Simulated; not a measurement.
# Li2La2O4, PBE: a self-consistent calculation at fixed positions

Program: an electronic-structure code (development build), plane waves with its own PAW datasets. The cell is disordered. It was generated, and needn't be a real material.

## Input

Lengths are in Å, energies in eV and positions fractional. Keys for the starting density, mixing and convergence are left out.

```yaml
crystal:
  lattice:
    - [4.996724, 0.757993, 0.053036]
    - [-0.261822, 4.693816, 0.286001]
    - [-0.433977, 0.064042, 5.315703]
  atoms:
    - { symbol: Li, position: [0.454813, 0.529636, 0.646657] }
    - { symbol: Li, position: [0.647964, 0.461581, 0.231779] }
    - { symbol: La, position: [0.12191, 0.766531, 0.195005] }
    - { symbol: La, position: [0.993096, 0.201458, 0.660027] }
    - { symbol: O, position: [0.761714, 0.75224, 0.51701] }
    - { symbol: O, position: [0.390365, 0.159364, 0.38176] }
    - { symbol: O, position: [0.59417, 0.214735, 0.933119] }
    - { symbol: O, position: [0.770366, 0.609341, 0.885267] }
kpoints:
  mp_grid: { grid: [4, 4, 4], shift: [0.0, 0.5, 0.5] }
magnetization:
  spin_polarized: false
scf:
  occupations: { method: fermi_dirac }
  lower_state_search: "off"
hamiltonian:
  pseudopotentials: { kind: paw }
  xc: pbe
basis:
  ecutwfc: 420
```

## Result

- Free energy: -15179.5048 eV per cell, -1897.4381 eV per atom (its zero depends on the PAW datasets)
- Energy extrapolated to zero smearing: -15179.4457 eV per cell
- Valence electrons: 52
- k-points at the start of the run: 32
- Spin: not polarised

Electrons near each atom are the smooth valence density's integral over a sphere (radii in Å: Li 1.40, La 1.40, O 0.95). The spheres may overlap, only waves up to 11 Å⁻¹ are summed, and the values aren't ionic charges.

| Atom | Electrons |
|---|---|
| Li 1 | 3.15 |
| Li 2 | 3.17 |
| La 3 | 8.21 |
| La 4 | 8.21 |
| O 5 | 5.50 |
| O 6 | 5.48 |
| O 7 | 5.45 |
| O 8 | 5.48 |

Long-wave Fourier components of the smooth valence density, as its integral over the cell times exp(-iG·r), in electrons:

| h k l | d, Å | Re | Im |
|---|---|---|---|
| 0 0 1 | 5.303 | -3.03 | 1.57 |
| 1 0 0 | 5.017 | 0.94 | 7.19 |
| 0 1 0 | 4.672 | -1.59 | -0.95 |
| 1 0 -1 | 3.791 | 7.53 | 1.00 |
| 0 1 1 | 3.661 | 1.44 | -2.41 |
| 1 1 0 | 3.605 | -2.41 | 0.72 |
| 1 0 1 | 3.513 | -9.77 | 4.81 |
| 0 1 -1 | 3.368 | -7.73 | 2.61 |
| 1 -1 0 | 3.259 | 5.21 | -12.5 |
| 1 1 1 | 2.996 | 11.6 | 2.16 |
| 1 1 -1 | 2.967 | 0.51 | 3.36 |
| 1 -1 -1 | 2.921 | -0.63 | -9.76 |
| 1 -1 1 | 2.651 | -14.1 | -1.75 |
| 0 0 2 | 2.651 | 1.68 | 3.33 |

This state isn't known to be the ground state.
